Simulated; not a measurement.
# SmPt, PBE: a self-consistent calculation at fixed positions

Program: an electronic-structure code (development build), plane waves with its own PAW datasets. The cell is a known structure type with other elements put in, then strained and with its atoms displaced. It was generated, and needn't be a real material.

## Input

Lengths are in Å, energies in eV and positions fractional. Keys for the starting density, mixing and convergence are left out.

```yaml
crystal:
  lattice:
    - [3.634398, 0.003645, 0.009559]
    - [0.003645, 3.652091, 0.003939]
    - [0.009559, 0.003939, 3.64416]
  atoms:
    - { symbol: Sm, position: [0.421465, 0.48815, 0.554599] }
    - { symbol: Pt, position: [0.012299, 0.956251, 0.970099] }
kpoints:
  mp_grid: { grid: [5, 5, 5], shift: [0.5, 0.5, 0.5] }
magnetization:
  spin_polarized: true
scf:
  occupations: { method: fermi_dirac }
hamiltonian:
  pseudopotentials: { kind: paw }
  xc: pbe
basis:
  ecutwfc: 420
```

## Result

- Free energy: -20769.2651 eV per cell, -10384.6326 eV per atom (its zero depends on the PAW datasets)
- Energy extrapolated to zero smearing: -20769.1473 eV per cell
- Valence electrons: 34
- k-points at the start of the run: 63
- Spin: collinear
- Total spin moment of the cell: about 5.8 μB

Electrons near each atom are the smooth valence density's integral over a sphere (radii in Å: Sm 1.40, Pt 1.40). The spheres may overlap, only waves up to 11 Å⁻¹ are summed, and the values aren't ionic charges. The spin moments are the program's own, from other spheres that don't overlap.

| Atom | Electrons | Spin moment, μB |
|---|---|---|
| Sm 1 | 13.81 | 5.46 |
| Pt 2 | 16.97 | -0.09 |

Long-wave Fourier components of the smooth valence density, as its integral over the cell times exp(-iG·r), in electrons:

| h k l | d, Å | Re | Im |
|---|---|---|---|
| 0 1 0 | 3.652 | 2.05 | 2.72 |
| 0 0 1 | 3.644 | 2.85 | 5.89 |
| 1 0 0 | 3.634 | 3.66 | -5.89 |
| 0 1 1 | 2.582 | 15.5 | 2.20 |
| 1 0 1 | 2.580 | 16.6 | 2.14 |
| 1 1 0 | 2.579 | 15.3 | 5.81 |
| 0 1 -1 | 2.577 | 16.0 | 3.80 |
| 1 -1 0 | 2.574 | 15.4 | -0.20 |
| 1 0 -1 | 2.567 | 13.8 | 3.02 |
| 1 1 1 | 2.110 | 0.88 | 1.33 |
| 1 -1 1 | 2.104 | 1.16 | -1.55 |
| 1 -1 -1 | 2.100 | 1.77 | -7.42 |
| 1 1 -1 | 2.100 | 3.39 | -4.40 |
| 0 2 0 | 1.826 | 8.81 | 3.45 |

This state isn't known to be the ground state. An open f shell has many self-consistent states, and a run often ends in a higher one.
